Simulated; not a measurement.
# Ni2La3N3B2, PBEsol: a self-consistent calculation at fixed positions

Program: an electronic-structure code (development build), plane waves with its own PAW datasets. The cell matches entry 1510743 of the Crystallography Open Database, at 1.045 times its volume per atom.

## Input

Lengths are in Å, energies in eV and positions fractional. Keys for the starting density, mixing and convergence are left out.

```yaml
crystal:
  lattice:
    - [-1.89241863, 1.89241863, 10.48694185]
    - [1.89241863, -1.89241863, 10.48694185]
    - [1.89241863, 1.89241863, -10.48694185]
  atoms:
    - { symbol: Ni, position: [0.25, 0.75, 0.5] }
    - { symbol: Ni, position: [0.75, 0.25, 0.5] }
    - { symbol: La, position: [0.628, 0.628, 0.0] }
    - { symbol: La, position: [0.372, 0.372, 0.0] }
    - { symbol: "N", position: [0.133, 0.133, 0.0] }
    - { symbol: "N", position: [0.867, 0.867, 0.0] }
    - { symbol: "N", position: [0.5, 0.5, 0.0] }
    - { symbol: La, position: [0.0, 0.0, 0.0] }
    - { symbol: B, position: [0.221, 0.221, 0.0] }
    - { symbol: B, position: [0.779, 0.779, 0.0] }
kpoints:
  mp_grid: { grid: [5, 5, 7], shift: [0.5, 0.5, 0.5] }
magnetization:
  spin_polarized: true
scf:
  occupations: { method: fermi_dirac }
hamiltonian:
  pseudopotentials: { kind: paw }
  xc: pbesol
basis:
  ecutwfc: 420
```

## Result

- Free energy: -31542.9192 eV per cell, -3154.2919 eV per atom (its zero depends on the PAW datasets)
- Energy extrapolated to zero smearing: -31542.8715 eV per cell
- Valence electrons: 90
- k-points at the start of the run: 54
- Spin: collinear, with every site's spin moment under 0.01 μB

Electrons near each atom are the smooth valence density's integral over a sphere (radii in Å: Ni 1.38, La 1.40, N 1.02, B 1.15). The spheres may overlap, only waves up to 11 Å⁻¹ are summed, and the values aren't ionic charges.

| Atom | Electrons |
|---|---|
| Ni 1 | 18.38 |
| Ni 2 | 18.38 |
| La 3 | 8.25 |
| La 4 | 8.25 |
| N 5 | 4.67 |
| N 6 | 4.67 |
| N 7 | 4.66 |
| La 8 | 8.19 |
| B 9 | 3.04 |
| B 10 | 3.04 |

Long-wave Fourier components of the smooth valence density, as its integral over the cell times exp(-iG·r), in electrons:

| h k l | d, Å | Re | Im |
|---|---|---|---|
| 1 1 -1 | 10.487 | -27.2 | 0.00 |
| 2 2 -2 | 5.244 | 24.2 | 0.00 |
| 0 1 -1 | 3.725 | -0.21 | 0.00 |
| 0 1 0 | 3.725 | -0.21 | 0.00 |
| 1 0 0 | 3.725 | -0.21 | 0.00 |
| 1 0 -1 | 3.725 | -0.21 | 0.00 |
| 3 3 -3 | 3.496 | -18.3 | 0.00 |
| 1 2 -1 | 3.328 | 0.48 | 0.00 |
| 1 2 -2 | 3.328 | 0.48 | 0.00 |
| 2 1 -1 | 3.328 | 0.48 | 0.00 |
| 2 1 -2 | 3.328 | 0.48 | 0.00 |
| 2 3 -2 | 2.810 | 3.30 | 0.00 |
| 2 3 -3 | 2.810 | 3.30 | 0.00 |
| 3 2 -2 | 2.810 | 3.30 | 0.00 |

This state isn't known to be the ground state.
